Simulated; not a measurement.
# BaB2O5Cu, a composed functional: a self-consistent calculation at fixed positions

Program: an electronic-structure code (development build), plane waves with its own PAW datasets. The cell is strained, with displaced atoms. It was generated, and needn't be a real material.

## Input

Lengths are in Å, energies in eV and positions fractional. Keys for the starting density, mixing and convergence are left out.

```yaml
crystal:
  lattice:
    - [3.162917, 4.410808, 0.021585]
    - [3.342517, -4.53789, 0.093238]
    - [0.356162, 0.022545, -3.830287]
  atoms:
    - { symbol: Ba, position: [0.000936, 0.999958, 0.989737] }
    - { symbol: B, position: [0.481193, 0.86126, 0.599089] }
    - { symbol: B, position: [0.118837, 0.513431, 0.401127] }
    - { symbol: O, position: [0.247968, 0.757969, 0.500157] }
    - { symbol: O, position: [0.519545, 0.086357, 0.744246] }
    - { symbol: O, position: [0.919808, 0.479024, 0.241558] }
    - { symbol: O, position: [0.679304, 0.761114, 0.532457] }
    - { symbol: O, position: [0.231156, 0.31753, 0.472766] }
    - { symbol: Cu, position: [0.591674, 0.414185, 0.492444] }
kpoints:
  mp_grid: { grid: [4, 4, 5], shift: [0.0, 0.0, 0.0] }
magnetization:
  spin_polarized: false
scf:
  occupations: { method: methfessel_paxton, width: 0.0281 }
  lower_state_search: "off"
hamiltonian:
  pseudopotentials: { kind: paw }
  xc: { exchange: pbe, correlation: vwn5 }
basis:
  ecutwfc: 420
```

## Result

- Free energy: -15875.3293 eV per cell, -1763.9255 eV per atom (its zero depends on the PAW datasets)
- Energy extrapolated to zero smearing: -15875.3290 eV per cell
- Valence electrons: 65
- k-points at the start of the run: 42
- Spin: not polarised

Electrons near each atom are the smooth valence density's integral over a sphere (radii in Å: Ba 1.40, B 1.15, O 0.95, Cu 1.40). The spheres may overlap, only waves up to 11 Å⁻¹ are summed, and the values aren't ionic charges.

| Atom | Electrons |
|---|---|
| Ba 1 | 7.41 |
| B 2 | 5.76 |
| B 3 | 5.64 |
| O 4 | 6.13 |
| O 5 | 5.89 |
| O 6 | 6.03 |
| O 7 | 5.92 |
| O 8 | 5.87 |
| Cu 9 | 19.27 |

Long-wave Fourier components of the smooth valence density, as the integral over the cell of the density times exp(-iG·r), in electrons:

| h k l | d, Å | Re | Im |
|---|---|---|---|
| 0 1 0 | 5.354 | -11.0 | -4.65 |
| 1 0 0 | 5.151 | -10.5 | 4.97 |
| 1 -1 0 | 4.471 | 4.35 | -11.6 |
| 0 0 1 | 3.836 | -28.5 | -0.25 |
| 1 1 0 | 3.242 | 5.42 | -1.07 |
| 0 1 1 | 3.200 | 17.2 | 12.9 |
| 1 0 1 | 3.183 | 18.3 | -11.8 |
| 0 1 -1 | 3.042 | 18.0 | -9.27 |
| 1 0 -1 | 2.980 | 17.4 | 7.42 |
| 1 -1 1 | 2.933 | -5.34 | 7.55 |
| 1 -1 -1 | 2.890 | -4.36 | 7.18 |
| 1 -2 0 | 2.751 | 5.01 | 14.9 |
| 0 2 0 | 2.677 | 4.92 | 14.5 |
| 2 -1 0 | 2.667 | 5.08 | 15.2 |

This state isn't known to be the ground state.
